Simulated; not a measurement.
# MnO6MoBa2, PBE +U: a self-consistent calculation at fixed positions

Program: an electronic-structure code (development build), plane waves with its own PAW datasets. The cell is strained, with displaced atoms. It was generated, and needn't be a real material.

## Input

Lengths are in Å, energies in eV and positions fractional. Keys for the starting density, mixing and convergence are left out.

```yaml
crystal:
  lattice:
    - [-0.051657, 4.197734, 4.190485]
    - [4.005672, 0.014912, 4.123916]
    - [4.026922, 4.152414, -0.006337]
  atoms:
    - { symbol: Mn, position: [0.995123, 0.999041, 0.987328], spin: 4.5 }
    - { symbol: O, position: [0.736239, 0.27757, 0.252438] }
    - { symbol: O, position: [0.256978, 0.752407, 0.273916] }
    - { symbol: O, position: [0.260743, 0.731025, 0.758515] }
    - { symbol: O, position: [0.715566, 0.265892, 0.738052] }
    - { symbol: O, position: [0.261383, 0.274562, 0.710699] }
    - { symbol: O, position: [0.731458, 0.760189, 0.257129] }
    - { symbol: Mo, position: [0.487157, 0.511238, 0.498537], spin: 2.0 }
    - { symbol: Ba, position: [0.260293, 0.244364, 0.254733] }
    - { symbol: Ba, position: [0.761409, 0.726254, 0.74258] }
kpoints:
  mp_grid: { grid: [4, 4, 4], shift: [0.0, 0.0, 0.5] }
magnetization:
  spin_polarized: true
scf:
  occupations: { method: fermi_dirac, width: 0.0156 }
hamiltonian:
  pseudopotentials: { kind: paw }
  xc: pbe
  hubbard:
    projectors: all-electron-ortho-atomic
    sites:
      - { species: Mn, l: d, u_eff: 4.98 }
      - { species: Mo, l: d, u_eff: 1.69 }
      - { species: O, l: p, u_eff: 6.63 }
    v: [{ species: [Mn, O], l: [d, p], v: 1.23, r_cut: 2.418 }]
basis:
  ecutwfc: 420
```

## Result

- Free energy: -24149.8845 eV per cell, -2414.9885 eV per atom (its zero depends on the PAW datasets)
- Energy extrapolated to zero smearing: -24149.8845 eV per cell
- Valence electrons: 85
- k-points at the start of the run: 32
- Spin: collinear
- Total spin moment of the cell: about 5.0 μB

Electrons near each atom are the smooth valence density's integral over a sphere (radii in Å: Mn 1.40, O 0.95, Mo 1.40, Ba 1.40). The spheres may overlap, only waves up to 11 Å⁻¹ are summed, and the values aren't ionic charges. The spin moments are the program's own, from other spheres that don't overlap.

| Atom | Electrons | Spin moment, μB |
|---|---|---|
| Mn 1 | 14.15 | 4.06 |
| O 2 | 5.77 | 0.01 |
| O 3 | 5.78 | 0.02 |
| O 4 | 5.81 | 0.01 |
| O 5 | 5.78 | 0.02 |
| O 6 | 5.78 | 0.01 |
| O 7 | 5.76 | 0.02 |
| Mo 8 | 13.29 | 0.08 |
| Ba 9 | 7.36 | 0.00 |
| Ba 10 | 7.36 | 0.00 |

Long-wave Fourier components of the smooth valence density, as its integral over the cell times exp(-iG·r), in electrons:

| h k l | d, Å | Re | Im |
|---|---|---|---|
| 1 0 0 | 4.823 | -1.06 | -0.54 |
| 0 0 1 | 4.754 | -0.91 | 0.75 |
| 1 1 1 | 4.742 | 0.60 | 1.38 |
| 0 1 0 | 4.721 | -1.00 | 0.85 |
| 1 0 1 | 4.167 | 21.3 | 3.37 |
| 1 1 0 | 4.160 | 21.3 | 1.32 |
| 0 1 1 | 4.042 | 21.2 | -1.07 |
| 2 1 1 | 2.965 | 15.4 | 0.59 |
| 1 0 -1 | 2.925 | 15.0 | 0.93 |
| 0 1 -1 | 2.923 | 15.0 | 1.34 |
| 1 -1 0 | 2.912 | 14.9 | -0.12 |
| 1 1 2 | 2.891 | 14.6 | 4.63 |
| 1 2 1 | 2.873 | 14.3 | 2.61 |
| 2 1 0 | 2.526 | 3.50 | -0.28 |

This state isn't known to be the ground state.
